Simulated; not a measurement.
# P2ZrH2O6, r2SCAN: a self-consistent calculation at fixed positions

Program: an electronic-structure code (development build), plane waves with its own PAW datasets. The cell matches entry 1529538 of the Crystallography Open Database, at 0.999 times its volume per atom.

## Input

Lengths are in Å, energies in eV and positions fractional. Keys for the starting density, mixing and convergence are left out.

```yaml
crystal:
  lattice:
    - [5.416969, 0.0, 0.0]
    - [-2.708485, 4.691238, 0.0]
    - [0.0, 0.0, 5.577939]
  atoms:
    - { symbol: P, position: [0.3333, 0.6667, 0.298] }
    - { symbol: P, position: [0.6667, 0.3333, 0.702] }
    - { symbol: Zr, position: [0.0, 0.0, 0.0] }
    - { symbol: H, position: [0.3333, 0.6667, 0.554] }
    - { symbol: H, position: [0.6667, 0.3333, 0.446] }
    - { symbol: O, position: [0.18, 0.82, 0.214] }
    - { symbol: O, position: [0.18, 0.36, 0.214] }
    - { symbol: O, position: [0.64, 0.82, 0.214] }
    - { symbol: O, position: [0.82, 0.18, 0.786] }
    - { symbol: O, position: [0.82, 0.64, 0.786] }
    - { symbol: O, position: [0.36, 0.18, 0.786] }
kpoints:
  mp_grid: { grid: [4, 4, 3], shift: [0.0, 0.0, 0.0] }
magnetization:
  spin_polarized: false
scf:
  occupations: { method: fermi_dirac }
  lower_state_search: "off"
hamiltonian:
  pseudopotentials: { kind: paw }
  xc: r2scan
basis:
  ecutwfc: 500
```

## Result

- Free energy: -9166.4954 eV per cell, -833.3178 eV per atom (its zero depends on the PAW datasets)
- Energy extrapolated to zero smearing: -9166.4954 eV per cell
- Valence electrons: 60
- k-points at the start of the run: 17
- Spin: not polarised

Electrons near each atom are the smooth valence density's integral over a sphere (radii in Å: P 1.39, Zr 1.40, H 0.66, O 0.95). The spheres may overlap, only waves up to 11 Å⁻¹ are summed, and the values aren't ionic charges.

| Atom | Electrons |
|---|---|
| P 1 | 8.99 |
| P 2 | 8.99 |
| Zr 3 | 10.24 |
| H 4 | 0.76 |
| H 5 | 0.76 |
| O 6 | 5.99 |
| O 7 | 5.99 |
| O 8 | 5.99 |
| O 9 | 5.99 |
| O 10 | 5.99 |
| O 11 | 5.99 |

Long-wave Fourier components of the smooth valence density, as the integral over the cell of the density times exp(-iG·r), in electrons:

| h k l | d, Å | Re | Im |
|---|---|---|---|
| 0 0 1 | 5.578 | 12.9 | 0.00 |
| 1 0 0 | 4.691 | 6.89 | 0.00 |
| 0 1 0 | 4.691 | 6.89 | 0.00 |
| 1 -1 0 | 4.691 | 6.89 | 0.00 |
| 1 0 1 | 3.590 | -4.50 | 0.00 |
| 1 0 -1 | 3.590 | 21.8 | 0.00 |
| 0 1 1 | 3.590 | 21.8 | 0.00 |
| 0 1 -1 | 3.590 | -4.50 | 0.00 |
| 1 -1 1 | 3.590 | 21.8 | 0.00 |
| 1 -1 -1 | 3.590 | -4.50 | 0.00 |
| 0 0 2 | 2.789 | -18.8 | 0.00 |
| 1 1 0 | 2.708 | 0.77 | 0.00 |
| 2 -1 0 | 2.708 | 0.77 | 0.00 |
| 1 -2 0 | 2.708 | 0.77 | 0.00 |

This state isn't known to be the ground state.
